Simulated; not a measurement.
# Cd2NaKGe2, a composed functional: a self-consistent calculation at fixed positions

Program: an electronic-structure code (development build), plane waves with its own PAW datasets. The cell is a crystal's, with a point defect. It was generated, and needn't be a real material.

## Input

Lengths are in Å, energies in eV and positions fractional. Keys for the starting density, mixing and convergence are left out.

```yaml
crystal:
  lattice:
    - [4.895785, 0.05123, 0.112999]
    - [0.05123, 4.577524, 0.015371]
    - [0.185538, 0.025239, 7.705739]
  atoms:
    - { symbol: Cd, position: [0.02421, 0.981785, 0.989016] }
    - { symbol: Cd, position: [0.507075, 0.517212, 0.999701] }
    - { symbol: Na, position: [0.503516, 0.994971, 0.638748] }
    - { symbol: K, position: [0.014532, 0.521451, 0.369809] }
    - { symbol: Ge, position: [0.49763, 0.997195, 0.238074] }
    - { symbol: Ge, position: [0.998922, 0.508129, 0.773017] }
kpoints:
  mp_grid: { grid: [2, 3, 2], shift: [0, 0, 0] }
magnetization:
  spin_polarized: false
scf:
  occupations: { method: fermi_dirac }
hamiltonian:
  pseudopotentials: { kind: paw }
  xc:
    exchange: pbe
    correlation: pbe
    exx: { coeff: 0.278, omega: 0.17 }
basis:
  ecutwfc: 420
```

## Result

The hybrid ran on the mesh above. Its free energy and density were then corrected to a 4×4×3 mesh, by adding the change that a PBE run showed between the two meshes.

- Free energy: -28134.0065 eV per cell, -4689.0011 eV per atom (its zero depends on the PAW datasets)
- Valence electrons: 86
- k-points at the start of the run: 8
- Spin: not polarised

Electrons near each atom are the smooth valence density's integral over a sphere (radii in Å: Cd 1.40, Na 1.40, K 1.40, Ge 1.40). The spheres may overlap, only waves up to 11 Å⁻¹ are summed, and the values aren't ionic charges.

| Atom | Electrons |
|---|---|
| Cd 1 | 18.66 |
| Cd 2 | 18.62 |
| Na 3 | 8.19 |
| K 4 | 7.86 |
| Ge 5 | 12.64 |
| Ge 6 | 12.69 |

Long-wave Fourier components of the smooth valence density, as its integral over the cell times exp(-iG·r), in electrons:

| h k l | d, Å | Re | Im |
|---|---|---|---|
| 0 0 1 | 7.699 | 29.3 | 1.80 |
| 1 0 0 | 4.891 | -1.03 | -2.39 |
| 0 1 0 | 4.577 | 0.94 | 5.63 |
| 1 0 1 | 4.219 | 0.38 | 11.9 |
| 1 0 -1 | 4.043 | 1.66 | -14.5 |
| 0 1 1 | 3.944 | -1.40 | -8.02 |
| 0 1 -1 | 3.924 | -1.27 | 13.7 |
| 0 0 2 | 3.850 | 7.80 | 2.58 |
| 1 1 0 | 3.378 | -4.18 | -1.46 |
| 1 -1 0 | 3.307 | -4.63 | -3.29 |
| 1 1 1 | 3.136 | 33.4 | -3.73 |
| 1 0 2 | 3.097 | 1.65 | 16.4 |
| 1 -1 1 | 3.069 | 32.9 | -3.23 |
| 1 1 -1 | 3.052 | 32.5 | -2.85 |

This state isn't known to be the ground state.
